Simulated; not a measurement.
# Mn4V4, a composed functional: a self-consistent calculation at fixed positions

Program: an electronic-structure code (development build), plane waves with its own PAW datasets. The cell is a crystal's, with a point defect. It was generated, and needn't be a real material.

## Input

Lengths are in Å, energies in eV and positions fractional. Keys for the starting density, mixing and convergence are left out.

```yaml
crystal:
  lattice:
    - [6.027758, 2.951643, 0.027181]
    - [-0.035551, 5.974386, 0.041637]
    - [0.003181, 0.020819, 2.971624]
  atoms:
    - { symbol: Mn, position: [0.007517, 0.965298, 0.972658] }
    - { symbol: Mn, position: [0.990547, 0.506996, 0.993809] }
    - { symbol: V, position: [0.48594, 0.263032, 0.999753] }
    - { symbol: Mn, position: [0.496771, 0.757092, 0.051209] }
    - { symbol: V, position: [0.235788, 0.121565, 0.496015] }
    - { symbol: V, position: [0.245976, 0.617029, 0.513103] }
    - { symbol: V, position: [0.753456, 0.34708, 0.533541] }
    - { symbol: Mn, position: [0.762304, 0.833401, 0.520136] }
kpoints:
  mp_grid: { grid: [3, 4, 6], shift: [0.0, 0.0, 0.0] }
magnetization:
  spin_polarized: false
scf:
  occupations: { method: fermi_dirac }
  lower_state_search: "off"
hamiltonian:
  pseudopotentials: { kind: paw }
  xc:
    exchange: { pbe: { weight: 1.0, kappa: 1.252, mu: 0.2155 } }
    correlation: pbe
basis:
  ecutwfc: 420
```

## Result

- Free energy: -27259.8476 eV per cell, -3407.4809 eV per atom (its zero depends on the PAW datasets)
- Energy extrapolated to zero smearing: -27259.7140 eV per cell
- Valence electrons: 112
- k-points at the start of the run: 38
- Spin: not polarised

Electrons near each atom are the smooth valence density's integral over a sphere (radii in Å: Mn 1.40, V 1.40). The spheres may overlap, only waves up to 11 Å⁻¹ are summed, and the values aren't ionic charges.

| Atom | Electrons |
|---|---|
| Mn 1 | 14.79 |
| Mn 2 | 14.84 |
| V 3 | 12.41 |
| Mn 4 | 14.68 |
| V 5 | 12.34 |
| V 6 | 12.51 |
| V 7 | 12.30 |
| Mn 8 | 14.73 |

Long-wave Fourier components of the smooth valence density, as its integral over the cell times exp(-iG·r), in electrons:

| h k l | d, Å | Re | Im |
|---|---|---|---|
| 1 0 0 | 6.045 | 4.68 | 0.94 |
| 0 1 0 | 5.381 | -0.61 | 7.65 |
| 1 1 0 | 5.331 | -2.18 | 0.63 |
| 1 -1 0 | 3.359 | 3.60 | -1.48 |
| 2 1 0 | 3.323 | -1.18 | 0.46 |
| 2 0 0 | 3.023 | 4.21 | 2.22 |
| 1 2 0 | 2.987 | 4.97 | -7.05 |
| 0 0 1 | 2.971 | 3.80 | 2.45 |
| 0 2 0 | 2.691 | -5.12 | 5.70 |
| 1 0 1 | 2.669 | -1.75 | 2.65 |
| 2 2 0 | 2.665 | 4.43 | 2.60 |
| 1 0 -1 | 2.664 | 2.99 | -7.75 |
| 0 1 1 | 2.614 | 1.40 | 2.17 |
| 1 1 1 | 2.610 | -2.51 | 1.18 |

This state isn't known to be the ground state.
